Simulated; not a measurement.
# NaO2Rh, PBE with spin-orbit coupling: a self-consistent calculation at fixed positions

Program: an electronic-structure code (development build), plane waves with its own PAW datasets. The cell is strained, with displaced atoms. It was generated, and needn't be a real material.

## Input

Lengths are in Å, energies in eV and positions fractional. Keys for the starting density, mixing and convergence are left out.

```yaml
crystal:
  lattice:
    - [3.127087, 0.116317, 0.043456]
    - [-1.46281, 2.693058, -0.046372]
    - [0.005467, -1.881697, 5.152867]
  atoms:
    - { symbol: Na, position: [0.974888, 0.954144, 0.990252] }
    - { symbol: O, position: [0.235003, 0.431462, 0.641013] }
    - { symbol: O, position: [0.743525, 0.47384, 0.281822] }
    - { symbol: Rh, position: [0.453183, 0.959539, 0.493241], spin: 1, spin_axis: [0.001, -0.34302, 0.93933] }
kpoints:
  mp_grid: { grid: [6, 7, 4], shift: [0.0, 0.5, 0.0] }
magnetization:
  noncollinear: true
  spin_orbit: true
scf:
  occupations: { method: gaussian, width: 0.0168 }
hamiltonian:
  pseudopotentials: { kind: paw_fr }
  xc: pbe
basis:
  ecutwfc: 420
```

## Result

- Free energy: -9024.6001 eV per cell, -2256.1500 eV per atom (its zero depends on the PAW datasets)
- Energy extrapolated to zero smearing: -9024.6001 eV per cell
- Valence electrons: 38
- k-points at the start of the run: 168
- Spin: spinor wavefunctions, with every site's spin moment under 0.01 μB

Electrons near each atom are the smooth valence density's integral over a sphere (radii in Å: Na 1.40, O 0.95, Rh 1.40). The spheres may overlap, only waves up to 11 Å⁻¹ are summed, and the values aren't ionic charges.

| Atom | Electrons |
|---|---|
| Na 1 | 8.45 |
| O 2 | 5.82 |
| O 3 | 5.66 |
| Rh 4 | 16.97 |

Long-wave Fourier components of the smooth valence density, as the integral over the cell of the density times exp(-iG·r), in electrons:

| h k l | d, Å | Re | Im |
|---|---|---|---|
| 0 0 1 | 5.134 | -10.9 | -1.29 |
| 1 0 0 | 2.766 | -2.93 | -1.81 |
| 0 1 -1 | 2.712 | -0.83 | -0.48 |
| 1 0 -1 | 2.621 | 8.04 | 4.26 |
| 1 -1 0 | 2.578 | -2.33 | -1.36 |
| 0 1 0 | 2.570 | 7.40 | 1.78 |
| 0 0 2 | 2.567 | 10.7 | -0.86 |
| 1 -1 1 | 2.515 | 7.79 | 0.22 |
| 1 0 1 | 2.284 | 19.3 | 5.83 |
| 0 1 -2 | 2.256 | 18.6 | 1.33 |
| 1 -1 -1 | 2.138 | 17.9 | -3.64 |
| 1 0 -2 | 2.057 | 2.87 | -3.15 |
| 1 -1 2 | 2.035 | 2.69 | 0.16 |
| 0 1 1 | 2.030 | 1.28 | 1.51 |

This state isn't known to be the ground state.
